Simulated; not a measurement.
# Na2Cd2Se2Hg6, a composed functional: a self-consistent calculation at fixed positions

Program: an electronic-structure code (development build), plane waves with its own PAW datasets. The cell is a crystal's, with a point defect. It was generated, and needn't be a real material.

## Input

Lengths are in Å, energies in eV and positions fractional. Keys for the starting density, mixing and convergence are left out.

```yaml
crystal:
  lattice:
    - [6.689325, 0.01553, 0.012213]
    - [-3.331213, 5.919023, -0.007966]
    - [-3.325644, 1.965275, 7.84039]
  atoms:
    - { symbol: Na, position: [0.805518, 0.225212, 0.400573] }
    - { symbol: Na, position: [0.209257, 0.76796, 0.626443] }
    - { symbol: Cd, position: [0.947265, 0.974269, 0.986717] }
    - { symbol: Se, position: [0.630931, 0.347173, 0.9016] }
    - { symbol: Se, position: [0.38951, 0.647533, 0.109556] }
    - { symbol: Hg, position: [0.765905, 0.243087, 0.805692] }
    - { symbol: Hg, position: [0.77706, 0.694737, 0.806985] }
    - { symbol: Hg, position: [0.276905, 0.279134, 0.77472] }
    - { symbol: Hg, position: [0.229255, 0.738209, 0.195884] }
    - { symbol: Hg, position: [0.73589, 0.796717, 0.193987] }
    - { symbol: Hg, position: [0.249184, 0.277879, 0.213548] }
    - { symbol: Cd, position: [0.58512, 0.512199, 0.608319] }
kpoints:
  mp_grid: { grid: [3, 3, 3], shift: [0.5, 0.0, 0.0] }
magnetization:
  spin_polarized: false
scf:
  occupations: { method: fermi_dirac }
  lower_state_search: "off"
hamiltonian:
  pseudopotentials: { kind: paw }
  xc: { exchange: rpw86, correlation: lda }
basis:
  ecutwfc: 420
```

## Result

- Free energy: -114708.6918 eV per cell, -9559.0576 eV per atom (its zero depends on the PAW datasets)
- Energy extrapolated to zero smearing: -114708.6130 eV per cell
- Valence electrons: 210
- k-points at the start of the run: 14
- Spin: not polarised

Electrons near each atom are the smooth valence density's integral over a sphere (radii in Å: Na 1.40, Cd 1.40, Se 1.40, Hg 1.40). The spheres may overlap, only waves up to 11 Å⁻¹ are summed, and the values aren't ionic charges.

| Atom | Electrons |
|---|---|
| Na 1 | 8.13 |
| Na 2 | 8.15 |
| Cd 3 | 19.41 |
| Se 4 | 17.94 |
| Se 5 | 17.67 |
| Hg 6 | 19.62 |
| Hg 7 | 19.63 |
| Hg 8 | 19.11 |
| Hg 9 | 19.30 |
| Hg 10 | 19.34 |
| Hg 11 | 18.89 |
| Cd 12 | 19.68 |

Long-wave Fourier components of the smooth valence density, as its integral over the cell times exp(-iG·r), in electrons:

| h k l | d, Å | Re | Im |
|---|---|---|---|
| 0 0 1 | 7.847 | 47.4 | 13.7 |
| 0 1 0 | 5.748 | -22.2 | 2.65 |
| 1 0 0 | 5.669 | -11.6 | 15.8 |
| 1 -1 -1 | 5.640 | -20.8 | -0.64 |
| 0 1 1 | 5.292 | 49.1 | -10.6 |
| 1 0 -1 | 5.223 | 48.9 | 11.0 |
| 1 -1 0 | 5.220 | 45.1 | -0.78 |
| 0 1 -1 | 4.178 | -18.4 | 21.7 |
| 1 0 1 | 4.150 | -26.9 | -1.14 |
| 1 -1 -2 | 4.129 | -29.0 | 13.5 |
| 0 0 2 | 3.924 | -45.8 | -15.3 |
| 0 1 2 | 3.685 | 63.5 | 17.8 |
| 1 -1 1 | 3.665 | 49.6 | 14.1 |
| 1 0 -2 | 3.659 | 48.8 | -3.15 |

This state isn't known to be the ground state.
